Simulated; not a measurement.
# Se4La2Au2, r2SCAN with spin-orbit coupling: a self-consistent calculation at fixed positions

Program: an electronic-structure code (development build), plane waves with its own PAW datasets. The cell is a known structure type with other elements put in, at an estimated volume. It was generated, and needn't be a real material.

## Input

Lengths are in Å, energies in eV and positions fractional. Keys for the starting density, mixing and convergence are left out.

```yaml
crystal:
  lattice:
    - [4.495453, 0.0, 0.0]
    - [0.0, 4.495453, 0.0]
    - [0.0, 0.0, 9.661868]
  atoms:
    - { symbol: Se, position: [0.25, 0.25, 0.818] }
    - { symbol: Se, position: [0.75, 0.75, 0.182] }
    - { symbol: La, position: [0.75, 0.75, 0.7622] }
    - { symbol: La, position: [0.25, 0.25, 0.2378] }
    - { symbol: Se, position: [0.75, 0.25, 0.5] }
    - { symbol: Se, position: [0.25, 0.75, 0.5] }
    - { symbol: Au, position: [0.75, 0.25, 0.0] }
    - { symbol: Au, position: [0.25, 0.75, 0.0] }
kpoints:
  mp_grid: { grid: [4, 4, 2], shift: [0.0, 0.0, 0.5] }
magnetization:
  noncollinear: true
  spin_orbit: true
scf:
  occupations: { method: cold, width: 0.1208 }
hamiltonian:
  pseudopotentials: { kind: paw_fr }
  xc: r2scan
basis:
  ecutwfc: 500
```

## Result

- Free energy: -60685.6068 eV per cell, -7585.7008 eV per atom (its zero depends on the PAW datasets)
- Energy extrapolated to zero smearing: -60685.6032 eV per cell
- Valence electrons: 124
- k-points at the start of the run: 6
- Spin: spinor wavefunctions, with every site's spin moment under 0.01 μB

Electrons near each atom are the smooth valence density's integral over a sphere (radii in Å: Se 1.40, La 1.40, Au 1.40). The spheres may overlap, only waves up to 11 Å⁻¹ are summed, and the values aren't ionic charges.

| Atom | Electrons |
|---|---|
| Se 1 | 15.02 |
| Se 2 | 15.02 |
| La 3 | 8.08 |
| La 4 | 8.08 |
| Se 5 | 14.82 |
| Se 6 | 14.82 |
| Au 7 | 17.89 |
| Au 8 | 17.89 |

Long-wave Fourier components of the smooth valence density, as its integral over the cell times exp(-iG·r), in electrons:

| h k l | d, Å | Re | Im |
|---|---|---|---|
| 0 0 1 | 9.662 | 19.6 | 0.00 |
| 0 0 2 | 4.831 | 26.8 | 0.00 |
| 0 1 1 | 4.076 | 11.4 | 0.00 |
| 0 1 -1 | 4.076 | -11.4 | 0.00 |
| 1 0 1 | 4.076 | 11.4 | 0.00 |
| 1 0 -1 | 4.076 | -11.4 | 0.00 |
| 0 1 2 | 3.291 | 15.9 | 0.00 |
| 0 1 -2 | 3.291 | -15.9 | 0.00 |
| 1 0 2 | 3.291 | 15.9 | 0.00 |
| 1 0 -2 | 3.291 | -15.9 | 0.00 |
| 0 0 3 | 3.221 | -21.6 | 0.00 |
| 1 1 0 | 3.179 | 16.0 | 0.00 |
| 1 -1 0 | 3.179 | -16.0 | 0.00 |
| 1 1 1 | 3.019 | -7.88 | 0.00 |

This state isn't known to be the ground state.
